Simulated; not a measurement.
# Hg6S4Cl4, r2SCAN: a self-consistent calculation at fixed positions

Program: an electronic-structure code (development build), plane waves with its own PAW datasets. The cell matches entry 1534186 of the Crystallography Open Database, at 0.961 times its volume per atom.

## Input

Lengths are in Å, energies in eV and positions fractional. Keys for the starting density, mixing and convergence are left out.

```yaml
crystal:
  lattice:
    - [-4.41044269, 4.41044269, 4.41044269]
    - [4.41044269, -4.41044269, 4.41044269]
    - [4.41044269, 4.41044269, -4.41044269]
  atoms:
    - { symbol: Hg, position: [0.25, 0.5529, 0.3029] }
    - { symbol: Hg, position: [0.75, 0.9471, 0.1971] }
    - { symbol: Hg, position: [0.3029, 0.25, 0.5529] }
    - { symbol: Hg, position: [0.1971, 0.75, 0.9471] }
    - { symbol: Hg, position: [0.5529, 0.3029, 0.25] }
    - { symbol: Hg, position: [0.9471, 0.1971, 0.75] }
    - { symbol: S, position: [0.5356, 0.5356, 0.5356] }
    - { symbol: S, position: [0.5, 0.0, 0.9644] }
    - { symbol: S, position: [0.9644, 0.5, 0.0] }
    - { symbol: S, position: [0.0, 0.9644, 0.5] }
    - { symbol: Cl, position: [0.0202, 0.0202, 0.0202] }
    - { symbol: Cl, position: [0.5, 0.0, 0.4798] }
    - { symbol: Cl, position: [0.4798, 0.5, 0.0] }
    - { symbol: Cl, position: [0.0, 0.4798, 0.5] }
kpoints:
  mp_grid: { grid: [3, 3, 3], shift: [0.0, 0.0, 0.0] }
magnetization:
  spin_polarized: false
scf:
  occupations: { method: fermi_dirac }
  lower_state_search: "off"
hamiltonian:
  pseudopotentials: { kind: paw }
  xc: r2scan
basis:
  ecutwfc: 500
```

## Result

- Free energy: -90931.5964 eV per cell, -6495.1140 eV per atom (its zero depends on the PAW datasets)
- Energy extrapolated to zero smearing: -90931.5964 eV per cell
- Valence electrons: 172
- k-points at the start of the run: 4
- Spin: not polarised

Electrons near each atom are the smooth valence density's integral over a sphere (radii in Å: Hg 1.40, S 1.32, Cl 1.28). The spheres may overlap, only waves up to 11 Å⁻¹ are summed, and the values aren't ionic charges.

| Atom | Electrons |
|---|---|
| Hg 1 | 18.62 |
| Hg 2 | 18.62 |
| Hg 3 | 18.62 |
| Hg 4 | 18.62 |
| Hg 5 | 18.62 |
| Hg 6 | 18.62 |
| S 7 | 5.41 |
| S 8 | 5.41 |
| S 9 | 5.41 |
| S 10 | 5.41 |
| Cl 11 | 6.21 |
| Cl 12 | 6.21 |
| Cl 13 | 6.21 |
| Cl 14 | 6.21 |

Long-wave Fourier components of the smooth valence density, as its integral over the cell times exp(-iG·r), in electrons:

| h k l | d, Å | Re | Im |
|---|---|---|---|
| 0 0 1 | 6.237 | 0.00 | -21.2 |
| 0 1 0 | 6.237 | 0.00 | -21.2 |
| 0 1 -1 | 6.237 | 0.00 | 21.2 |
| 1 0 0 | 6.237 | 0.00 | -21.2 |
| 1 0 -1 | 6.237 | 0.00 | -21.2 |
| 1 -1 0 | 6.237 | 0.00 | 21.2 |
| 1 1 -1 | 4.410 | -20.2 | 0.00 |
| 1 -1 1 | 4.410 | -20.2 | 0.00 |
| 1 -1 -1 | 4.410 | -20.2 | 0.00 |
| 0 1 -2 | 3.601 | 16.9 | 33.6 |
| 0 2 -1 | 3.601 | -16.9 | 33.6 |
| 1 0 1 | 3.601 | 16.9 | 33.6 |
| 1 1 0 | 3.601 | 16.9 | 33.6 |
| 1 1 -2 | 3.601 | -16.9 | -33.6 |

This state isn't known to be the ground state.
